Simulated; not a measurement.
# Pb2Re2Ho, r2SCAN: a self-consistent calculation at fixed positions

Program: an electronic-structure code (development build), plane waves with its own PAW datasets. The cell is a known structure type with other elements put in, then strained and with its atoms displaced. It was generated, and needn't be a real material.

## Input

Lengths are in Å, energies in eV and positions fractional. Keys for the starting density, mixing and convergence are left out.

```yaml
crystal:
  lattice:
    - [0.040753, 4.380765, -0.001546]
    - [4.335776, 0.040753, 0.147653]
    - [1.990983, 2.212824, -5.817865]
  atoms:
    - { symbol: Pb, position: [0.368975, 0.390454, 0.249994], spin: 0.0 }
    - { symbol: Pb, position: [0.60393, 0.621403, 0.763233], spin: 0.0 }
    - { symbol: Re, position: [0.758163, 0.281854, 0.518476], spin: 2.0 }
    - { symbol: Re, position: [0.218351, 0.744501, 0.49969], spin: -2.0 }
    - { symbol: Ho, position: [0.002527, 0.976531, 0.000605], spin: 4.0 }
kpoints:
  mp_grid: { grid: [5, 4, 3], shift: [0.0, 0.5, 0.5] }
magnetization:
  spin_polarized: true
scf:
  occupations: { method: cold, width: 0.0128 }
hamiltonian:
  pseudopotentials: { kind: paw }
  xc: r2scan
basis:
  ecutwfc: 500
```

## Result

- Free energy: -56930.7069 eV per cell, -11386.1414 eV per atom (its zero depends on the PAW datasets)
- Energy extrapolated to zero smearing: -56930.7068 eV per cell
- Valence electrons: 79
- k-points at the start of the run: 30
- Spin: collinear
- Total spin moment of the cell: about 2.1 μB

Electrons near each atom are the smooth valence density's integral over a sphere (radii in Å: Pb 1.40, Re 1.40, Ho 1.40). The spheres may overlap, only waves up to 11 Å⁻¹ are summed, and the values aren't ionic charges. The spin moments are the program's own, from other spheres that don't overlap.

| Atom | Electrons | Spin moment, μB |
|---|---|---|
| Pb 1 | 12.55 | 0.00 |
| Pb 2 | 12.62 | -0.01 |
| Re 3 | 13.75 | -0.52 |
| Re 4 | 13.70 | -0.57 |
| Ho 5 | 18.76 | 3.57 |

Long-wave Fourier components of the smooth valence density, as its integral over the cell times exp(-iG·r), in electrons:

| h k l | d, Å | Re | Im |
|---|---|---|---|
| 0 0 1 | 5.881 | -6.26 | 1.35 |
| 0 1 0 | 4.153 | -1.27 | 3.16 |
| 1 0 1 | 4.107 | -1.65 | -0.99 |
| 1 0 0 | 4.103 | 4.33 | -1.29 |
| 0 1 1 | 3.976 | 6.13 | 2.83 |
| 1 1 1 | 3.108 | 13.0 | 2.97 |
| 1 -1 0 | 3.050 | 12.0 | -3.00 |
| 0 1 -1 | 3.008 | 23.9 | 2.07 |
| 0 0 2 | 2.940 | 14.4 | -0.69 |
| 1 0 2 | 2.924 | 27.0 | -0.45 |
| 1 0 -1 | 2.919 | 21.3 | 0.86 |
| 0 1 2 | 2.813 | 18.6 | 1.38 |
| 1 1 0 | 2.803 | 29.1 | 1.63 |
| 1 -1 1 | 2.763 | 28.2 | -0.57 |

This state isn't known to be the ground state. An open f shell has many self-consistent states, and a run often ends in a higher one.
